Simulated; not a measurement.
# BiEr, a composed functional: a self-consistent calculation at fixed positions

Program: an electronic-structure code (development build), plane waves with its own PAW datasets. The cell matches entry 1539423 of the Crystallography Open Database, at 1.042 times its volume per atom.

## Input

Lengths are in Å, energies in eV and positions fractional. Keys for the starting density, mixing and convergence are left out.

```yaml
crystal:
  lattice:
    - [0.0, 3.13550456, 3.13550456]
    - [3.13550456, 0.0, 3.13550456]
    - [3.13550456, 3.13550456, 0.0]
  atoms:
    - { symbol: Bi, position: [0.0, 0.0, 0.0] }
    - { symbol: Er, position: [0.5, 0.5, 0.5], spin: 3.0 }
kpoints:
  mp_grid: { grid: [5, 5, 5], shift: [0, 0, 0] }
magnetization:
  spin_polarized: true
scf:
  occupations: { method: fermi_dirac, width: 0.0564 }
hamiltonian:
  pseudopotentials: { kind: paw }
  xc:
    exchange: hjs_pbesol
    correlation: pbesol
    exx: { coeff: 0.298, omega: 0.158 }
basis:
  ecutwfc: 420
```

## Result

- Free energy: -24304.8945 eV per cell, -12152.4472 eV per atom (its zero depends on the PAW datasets)
- Energy extrapolated to zero smearing: -24304.8938 eV per cell
- Valence electrons: 37
- k-points at the start of the run: 10
- Spin: collinear
- Total spin moment of the cell: about 3.0 μB

Electrons near each atom are the smooth valence density's integral over a sphere (radii in Å: Bi 1.40, Er 1.40). The spheres may overlap, only waves up to 11 Å⁻¹ are summed, and the values aren't ionic charges. The spin moments are the program's own, from other spheres that don't overlap.

| Atom | Electrons | Spin moment, μB |
|---|---|---|
| Bi 1 | 13.13 | -0.03 |
| Er 2 | 19.68 | 3.04 |

Long-wave Fourier components of the smooth valence density, as its integral over the cell times exp(-iG·r), in electrons:

| h k l | d, Å | Re | Im |
|---|---|---|---|
| 0 1 0 | 3.621 | -6.36 | 0.00 |
| 1 0 0 | 3.621 | -6.37 | 0.00 |
| 0 0 1 | 3.621 | -6.37 | 0.00 |
| 1 1 1 | 3.621 | -6.37 | 0.00 |
| 0 1 1 | 3.135 | 23.0 | 0.00 |
| 1 0 1 | 3.135 | 23.0 | 0.00 |
| 1 1 0 | 3.135 | 23.0 | 0.00 |
| 0 1 -1 | 2.217 | 16.4 | 0.00 |
| 1 0 -1 | 2.217 | 16.4 | 0.00 |
| 1 -1 0 | 2.217 | 16.4 | 0.00 |
| 1 1 2 | 2.217 | 16.4 | 0.00 |
| 1 2 1 | 2.217 | 16.4 | 0.00 |
| 2 1 1 | 2.217 | 16.4 | 0.00 |
| 1 -1 1 | 1.891 | -5.68 | 0.00 |

This state isn't known to be the ground state. An open f shell has many self-consistent states, and a run often ends in a higher one.
